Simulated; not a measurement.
# Se2Au4S, PBE: a self-consistent calculation at fixed positions

Program: an electronic-structure code (development build), plane waves with its own PAW datasets. The cell is a crystal's, with a point defect. It was generated, and needn't be a real material.

## Input

Lengths are in Å, energies in eV and positions fractional. Keys for the starting density, mixing and convergence are left out.

```yaml
crystal:
  lattice:
    - [5.412407, 0.04633, -0.04232]
    - [0.04633, 5.552424, 0.009058]
    - [-0.04232, 0.009058, 5.506528]
  atoms:
    - { symbol: Se, position: [0.99325, 0.01701, 0.029791] }
    - { symbol: Se, position: [0.478843, 0.509542, 0.474239] }
    - { symbol: Au, position: [0.215929, 0.257181, 0.24577] }
    - { symbol: Au, position: [0.203957, 0.738832, 0.751284] }
    - { symbol: Au, position: [0.755401, 0.796196, 0.249318] }
    - { symbol: Au, position: [0.779948, 0.256218, 0.749975] }
    - { symbol: S, position: [0.775222, 0.297041, 0.231652] }
kpoints:
  mp_grid: { grid: [4, 3, 3], shift: [0.0, 0.5, 0.0] }
magnetization:
  spin_polarized: false
scf:
  occupations: { method: fermi_dirac }
  lower_state_search: "off"
hamiltonian:
  pseudopotentials: { kind: paw }
  xc: pbe
basis:
  ecutwfc: 420
```

## Result

- Free energy: -64432.2809 eV per cell, -9204.6116 eV per atom (its zero depends on the PAW datasets)
- Energy extrapolated to zero smearing: -64432.2445 eV per cell
- Valence electrons: 114
- k-points at the start of the run: 19
- Spin: not polarised

Electrons near each atom are the smooth valence density's integral over a sphere (radii in Å: Se 1.40, Au 1.40, S 1.32). The spheres may overlap, only waves up to 11 Å⁻¹ are summed, and the values aren't ionic charges.

| Atom | Electrons |
|---|---|
| Se 1 | 16.26 |
| Se 2 | 15.36 |
| Au 3 | 18.21 |
| Au 4 | 17.84 |
| Au 5 | 18.04 |
| Au 6 | 17.89 |
| S 7 | 5.55 |

Long-wave Fourier components of the smooth valence density, as its integral over the cell times exp(-iG·r), in electrons:

| h k l | d, Å | Re | Im |
|---|---|---|---|
| 0 1 0 | 5.552 | 0.72 | -5.74 |
| 0 0 1 | 5.506 | 1.10 | -9.35 |
| 1 0 0 | 5.411 | 12.4 | 3.99 |
| 0 1 1 | 3.916 | 20.0 | -6.83 |
| 1 1 0 | 3.908 | 27.8 | 2.46 |
| 0 1 -1 | 3.903 | 28.3 | 1.56 |
| 1 0 -1 | 3.890 | 21.0 | -0.14 |
| 1 -1 0 | 3.843 | 20.2 | 9.83 |
| 1 0 1 | 3.830 | 27.6 | 4.41 |
| 1 1 -1 | 3.200 | 0.85 | -42.7 |
| 1 1 1 | 3.174 | -1.00 | 39.1 |
| 1 -1 -1 | 3.171 | -7.34 | 48.3 |
| 1 -1 1 | 3.131 | 7.24 | -48.9 |
| 0 2 0 | 2.776 | -23.2 | 4.08 |

This state isn't known to be the ground state.
